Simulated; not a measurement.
# VCrO2, r2SCAN: a self-consistent calculation at fixed positions

Program: an electronic-structure code (development build), plane waves with its own PAW datasets. The cell is a known structure type with other elements put in, at an estimated volume. It was generated, and needn't be a real material.

## Input

Lengths are in Å, energies in eV and positions fractional. Keys for the starting density, mixing and convergence are left out.

```yaml
crystal:
  lattice:
    - [0.68319088, -2.77100475, 0.0]
    - [0.68319088, -1.30128011, -2.44645678]
    - [5.27798562, 2.77100475, 0.0]
  atoms:
    - { symbol: V, position: [0.0, 0.0, 0.0] }
    - { symbol: Cr, position: [0.0, 0.5, 0.5] }
    - { symbol: O, position: [0.222, 0.889, 0.333] }
    - { symbol: O, position: [0.778, 0.111, 0.667] }
kpoints:
  mp_grid: { grid: [7, 7, 3], shift: [0.0, 0.0, 0.5] }
magnetization:
  spin_polarized: false
scf:
  occupations: { method: gaussian, width: 0.0294 }
  lower_state_search: "off"
hamiltonian:
  pseudopotentials: { kind: paw }
  xc: r2scan
basis:
  ecutwfc: 500
```

## Result

- Free energy: -7436.7003 eV per cell, -1859.1751 eV per atom (its zero depends on the PAW datasets)
- Energy extrapolated to zero smearing: -7436.6987 eV per cell
- Valence electrons: 39
- k-points at the start of the run: 44
- Spin: not polarised

Electrons near each atom are the smooth valence density's integral over a sphere (radii in Å: V 1.40, Cr 1.40, O 0.95). The spheres may overlap, only waves up to 11 Å⁻¹ are summed, and the values aren't ionic charges.

| Atom | Electrons |
|---|---|
| V 1 | 12.54 |
| Cr 2 | 14.96 |
| O 3 | 5.91 |
| O 4 | 5.91 |

Long-wave Fourier components of the smooth valence density, as its integral over the cell times exp(-iG·r), in electrons:

| h k l | d, Å | Re | Im |
|---|---|---|---|
| 0 0 1 | 5.729 | -6.47 | 0.00 |
| 0 0 2 | 2.865 | 12.9 | 0.00 |
| 0 1 0 | 2.446 | 4.75 | 0.00 |
| 1 0 -1 | 2.446 | 4.76 | 0.00 |
| 1 1 0 | 2.446 | 4.75 | 0.00 |
| 1 1 -1 | 2.375 | 15.9 | 0.00 |
| 0 1 1 | 2.375 | 15.9 | 0.00 |
| 1 0 0 | 2.375 | 15.9 | 0.00 |
| 0 1 -1 | 2.142 | 6.98 | 0.00 |
| 1 0 -2 | 2.142 | 6.98 | 0.00 |
| 1 1 1 | 2.142 | 6.98 | 0.00 |
| 0 1 2 | 2.007 | -6.76 | 0.00 |
| 1 0 1 | 2.007 | -6.76 | 0.00 |
| 1 1 -2 | 2.007 | -6.76 | 0.00 |

This state isn't known to be the ground state.
